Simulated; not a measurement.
# Se6PtTa2, PBEsol: a self-consistent calculation at fixed positions

Program: an electronic-structure code (development build), plane waves with its own PAW datasets. The cell is a known structure type with other elements put in, then strained and with its atoms displaced. It was generated, and needn't be a real material.

## Input

Lengths are in Å, energies in eV and positions fractional. Keys for the starting density, mixing and convergence are left out.

```yaml
crystal:
  lattice:
    - [0.079998, 3.484933, 0.054438]
    - [6.267809, -1.598374, 0.025876]
    - [-1.724132, 1.554509, -9.699592]
  atoms:
    - { symbol: Se, position: [0.07187, 0.797734, 0.752759] }
    - { symbol: Se, position: [0.041992, 0.233239, 0.257979] }
    - { symbol: Pt, position: [0.968987, 0.980094, 0.983769] }
    - { symbol: Se, position: [0.795423, 0.670264, 0.125416] }
    - { symbol: Se, position: [0.27951, 0.29486, 0.855331] }
    - { symbol: Ta, position: [0.320821, 0.964006, 0.313589] }
    - { symbol: Ta, position: [0.632409, 0.037397, 0.6939] }
    - { symbol: Se, position: [0.383441, 0.209867, 0.539881] }
    - { symbol: Se, position: [0.690924, 0.749699, 0.475711] }
kpoints:
  mp_grid: { grid: [5, 3, 2], shift: [0.5, 0.0, 0.0] }
magnetization:
  spin_polarized: false
scf:
  occupations: { method: gaussian, width: 0.0245 }
  lower_state_search: "off"
hamiltonian:
  pseudopotentials: { kind: paw }
  xc: pbesol
basis:
  ecutwfc: 420
```

## Result

- Free energy: -64544.7806 eV per cell, -7171.6423 eV per atom (its zero depends on the PAW datasets)
- Energy extrapolated to zero smearing: -64544.7806 eV per cell
- Valence electrons: 140
- k-points at the start of the run: 16
- Spin: not polarised

Electrons near each atom are the smooth valence density's integral over a sphere (radii in Å: Se 1.40, Pt 1.40, Ta 1.40). The spheres may overlap, only waves up to 11 Å⁻¹ are summed, and the values aren't ionic charges.

| Atom | Electrons |
|---|---|
| Se 1 | 15.41 |
| Se 2 | 15.07 |
| Pt 3 | 16.84 |
| Se 4 | 14.84 |
| Se 5 | 15.05 |
| Ta 6 | 11.06 |
| Ta 7 | 11.47 |
| Se 8 | 15.25 |
| Se 9 | 15.01 |

Long-wave Fourier components of the smooth valence density, as its integral over the cell times exp(-iG·r), in electrons:

| h k l | d, Å | Re | Im |
|---|---|---|---|
| 0 0 1 | 9.708 | -2.09 | 4.65 |
| 0 1 0 | 6.194 | 35.0 | 0.59 |
| 0 1 -1 | 5.726 | -4.60 | -4.56 |
| 0 0 2 | 4.854 | -5.21 | 2.59 |
| 0 1 1 | 4.831 | -1.07 | 9.10 |
| 0 1 -2 | 4.220 | -11.9 | 1.89 |
| 0 1 2 | 3.517 | 10.3 | 10.4 |
| 1 0 0 | 3.382 | 13.4 | -4.29 |
| 1 0 1 | 3.291 | 38.4 | -6.11 |
| 1 -1 1 | 3.281 | 21.6 | -1.73 |
| 1 -1 0 | 3.259 | 39.0 | -14.4 |
| 0 0 3 | 3.236 | -12.1 | 1.81 |
| 0 2 -1 | 3.123 | 30.4 | 6.22 |
| 0 1 -3 | 3.115 | -16.1 | -4.95 |

This state isn't known to be the ground state.
